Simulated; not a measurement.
# NNd, PBE with spin-orbit coupling: a self-consistent calculation at fixed positions

Program: an electronic-structure code (development build), plane waves with its own PAW datasets. The cell is a known structure type with other elements put in, at an estimated volume. It was generated, and needn't be a real material.

## Input

Lengths are in Å, energies in eV and positions fractional. Keys for the starting density, mixing and convergence are left out.

```yaml
crystal:
  lattice:
    - [0.0, 2.523317, 2.523317]
    - [2.523317, 0.0, 2.523317]
    - [2.523317, 2.523317, 0.0]
  atoms:
    - { symbol: "N", position: [0.0, 0.0, 0.0] }
    - { symbol: Nd, position: [0.5, 0.5, 0.5], spin: 3, spin_axis: [0.70711, 0.70711, 0.0] }
kpoints:
  mp_grid: { grid: [6, 6, 6], shift: [0.0, 0.0, 0.0] }
magnetization:
  noncollinear: true
  spin_orbit: true
scf:
  occupations: { method: fermi_dirac, width: 0.0179 }
hamiltonian:
  pseudopotentials: { kind: paw_fr }
  xc: pbe
basis:
  ecutwfc: 420
```

## Result

- Free energy: -7724.8320 eV per cell, -3862.4160 eV per atom (its zero depends on the PAW datasets)
- Energy extrapolated to zero smearing: -7724.8318 eV per cell
- Valence electrons: 19
- k-points at the start of the run: 216 (the crystal's symmetry wasn't imposed)
- Spin: spinor wavefunctions
- Total spin moment of the cell: about (2.0, 2.0, 0.0) μB

Electrons near each atom are the smooth valence density's integral over a sphere (radii in Å: N 1.02, Nd 1.40). The spheres may overlap, only waves up to 11 Å⁻¹ are summed, and the values aren't ionic charges. The spin moments are the program's own, under a smooth weight round each atom that overlaps its neighbours', so an atom can show some of a neighbour's spin and they needn't add up to the total.

| Atom | Electrons | Spin moment (x, y, z), μB |
|---|---|---|
| N 1 | 4.78 | -0.06, -0.06, 0.00 |
| Nd 2 | 11.63 | 1.88, 1.88, 0.00 |

Long-wave Fourier components of the smooth valence density, as its integral over the cell times exp(-iG·r), in electrons:

| h k l | d, Å | Re | Im |
|---|---|---|---|
| 0 0 1 | 2.914 | -2.91 | 0.00 |
| 0 1 0 | 2.914 | -2.91 | 0.00 |
| 1 0 0 | 2.914 | -2.91 | 0.00 |
| 1 1 1 | 2.914 | -2.91 | 0.00 |
| 0 1 1 | 2.523 | 8.07 | 0.00 |
| 1 0 1 | 2.523 | 8.07 | 0.00 |
| 1 1 0 | 2.523 | 8.07 | 0.00 |
| 0 1 -1 | 1.784 | 3.79 | 0.00 |
| 1 0 -1 | 1.784 | 3.79 | 0.00 |
| 1 1 2 | 1.784 | 3.79 | 0.00 |
| 1 -1 0 | 1.784 | 3.79 | 0.00 |
| 1 2 1 | 1.784 | 3.79 | 0.00 |
| 2 1 1 | 1.784 | 3.79 | 0.00 |
| 0 1 2 | 1.522 | -0.08 | 0.00 |

A later search on this cell and these settings reached a state 3.7 meV per atom lower, so the state above isn't the ground state. An open f shell has many self-consistent states, and a run often ends in a higher one.
